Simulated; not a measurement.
# HgSnAg2S4, r2SCAN: a self-consistent calculation at fixed positions

Program: an electronic-structure code (development build), plane waves with its own PAW datasets. The cell is a known structure type with other elements put in, at an estimated volume. It was generated, and needn't be a real material.

## Input

Lengths are in Å, energies in eV and positions fractional. Keys for the starting density, mixing and convergence are left out.

```yaml
crystal:
  lattice:
    - [0.0, 5.816752, 0.0]
    - [5.816752, 0.0, 0.0]
    - [2.908376, 2.908376, -5.66059]
  atoms:
    - { symbol: Hg, position: [0.0, 0.0, 0.0] }
    - { symbol: Sn, position: [0.5, 0.5, 0.0] }
    - { symbol: Ag, position: [0.25, 0.75, 0.5] }
    - { symbol: Ag, position: [0.75, 0.25, 0.5] }
    - { symbol: S, position: [0.60342, 0.60342, 0.27356] }
    - { symbol: S, position: [0.39658, 0.87698, 0.72644] }
    - { symbol: S, position: [0.12302, 0.12302, 0.27356] }
    - { symbol: S, position: [0.87698, 0.39658, 0.72644] }
kpoints:
  mp_grid: { grid: [4, 4, 3], shift: [0.0, 0.0, 0.5] }
magnetization:
  spin_polarized: false
scf:
  occupations: { method: fermi_dirac }
  lower_state_search: "off"
hamiltonian:
  pseudopotentials: { kind: paw }
  xc: r2scan
basis:
  ecutwfc: 500
```

## Result

- Free energy: -38699.5815 eV per cell, -4837.4477 eV per atom (its zero depends on the PAW datasets)
- Energy extrapolated to zero smearing: -38699.5792 eV per cell
- Valence electrons: 96
- k-points at the start of the run: 17
- Spin: not polarised

Electrons near each atom are the smooth valence density's integral over a sphere (radii in Å: Hg 1.40, Sn 1.40, Ag 1.40, S 1.32). The spheres may overlap, only waves up to 11 Å⁻¹ are summed, and the values aren't ionic charges.

| Atom | Electrons |
|---|---|
| Hg 1 | 18.50 |
| Sn 2 | 12.17 |
| Ag 3 | 18.26 |
| Ag 4 | 18.26 |
| S 5 | 5.38 |
| S 6 | 5.38 |
| S 7 | 5.38 |
| S 8 | 5.38 |

Long-wave Fourier components of the smooth valence density, as the integral over the cell of the density times exp(-iG·r), in electrons:

| h k l | d, Å | Re | Im |
|---|---|---|---|
| 0 0 1 | 5.661 | -7.50 | 0.00 |
| 0 1 0 | 5.174 | 4.89 | 0.00 |
| 0 1 1 | 5.174 | 4.89 | 0.00 |
| 1 0 0 | 5.174 | 4.89 | 0.00 |
| 1 0 1 | 5.174 | 4.89 | 0.00 |
| 1 1 1 | 4.113 | -4.94 | 0.00 |
| 1 -1 0 | 4.113 | -4.94 | 0.00 |
| 1 1 0 | 3.327 | 49.3 | -12.1 |
| 1 -1 1 | 3.327 | 49.3 | -12.1 |
| 1 -1 -1 | 3.327 | 49.3 | 12.1 |
| 1 1 2 | 3.327 | 49.3 | 12.1 |
| 0 1 -1 | 3.166 | 5.27 | 0.00 |
| 1 0 -1 | 3.166 | 5.27 | 0.00 |
| 0 1 2 | 3.166 | 5.27 | 0.00 |

This state isn't known to be the ground state.
